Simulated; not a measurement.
# LuZn5, PBE0: a self-consistent calculation at fixed positions

Program: an electronic-structure code (development build), plane waves with its own PAW datasets. The cell is a known structure type with other elements put in, then strained and with its atoms displaced. It was generated, and needn't be a real material.

## Input

Lengths are in Å, energies in eV and positions fractional. Keys for the starting density, mixing and convergence are left out.

```yaml
crystal:
  lattice:
    - [2.617399, 4.576468, -0.051726]
    - [-2.578864, 4.55422, -0.004493]
    - [-0.036984, -0.025416, 4.169432]
  atoms:
    - { symbol: Lu, position: [0.007717, 0.99542, 0.999435] }
    - { symbol: Zn, position: [0.503849, 0.48977, 0.506705] }
    - { symbol: Zn, position: [0.49739, 0.004131, 0.514327] }
    - { symbol: Zn, position: [0.992452, 0.505551, 0.498986] }
    - { symbol: Zn, position: [0.337234, 0.331923, 0.00347] }
    - { symbol: Zn, position: [0.669439, 0.662469, 0.987314] }
kpoints:
  mp_grid: { grid: [2, 2, 3], shift: [0, 0, 0] }
magnetization:
  spin_polarized: false
scf:
  occupations: { method: fermi_dirac }
hamiltonian:
  pseudopotentials: { kind: paw }
  xc: pbe0
basis:
  ecutwfc: 420
```

## Result

The hybrid ran on the mesh above. Its free energy and density were then corrected to a 4×4×4 mesh, by adding the change that a PBE run showed between the two meshes.

- Free energy: -31326.5736 eV per cell, -5221.0956 eV per atom (its zero depends on the PAW datasets)
- Valence electrons: 85
- k-points at the start of the run: 8
- Spin: not polarised

Electrons near each atom are the smooth valence density's integral over a sphere (radii in Å: Lu 1.40, Zn 1.40). The spheres may overlap, only waves up to 11 Å⁻¹ are summed, and the values aren't ionic charges.

| Atom | Electrons |
|---|---|
| Lu 1 | 22.70 |
| Zn 2 | 11.51 |
| Zn 3 | 11.53 |
| Zn 4 | 11.51 |
| Zn 5 | 11.51 |
| Zn 6 | 11.50 |

Long-wave Fourier components of the smooth valence density, as its integral over the cell times exp(-iG·r), in electrons:

| h k l | d, Å | Re | Im |
|---|---|---|---|
| 1 1 0 | 4.565 | 0.66 | 0.00 |
| 1 0 0 | 4.532 | 0.37 | -0.23 |
| 0 1 0 | 4.500 | 0.32 | -0.15 |
| 0 0 1 | 4.169 | 10.1 | 1.89 |
| 1 0 -1 | 3.102 | 18.1 | 0.20 |
| 1 1 -1 | 3.097 | 16.8 | -0.07 |
| 0 1 1 | 3.073 | 16.5 | 1.07 |
| 1 1 1 | 3.060 | 18.2 | -1.15 |
| 0 1 -1 | 3.044 | 17.8 | 0.53 |
| 1 0 1 | 3.035 | 16.3 | -2.51 |
| 2 1 0 | 2.636 | 23.5 | -2.00 |
| 1 2 0 | 2.616 | 23.4 | -0.35 |
| 1 -1 0 | 2.598 | 23.3 | -3.46 |
| 2 2 0 | 2.283 | 28.0 | 0.10 |

This state isn't known to be the ground state.
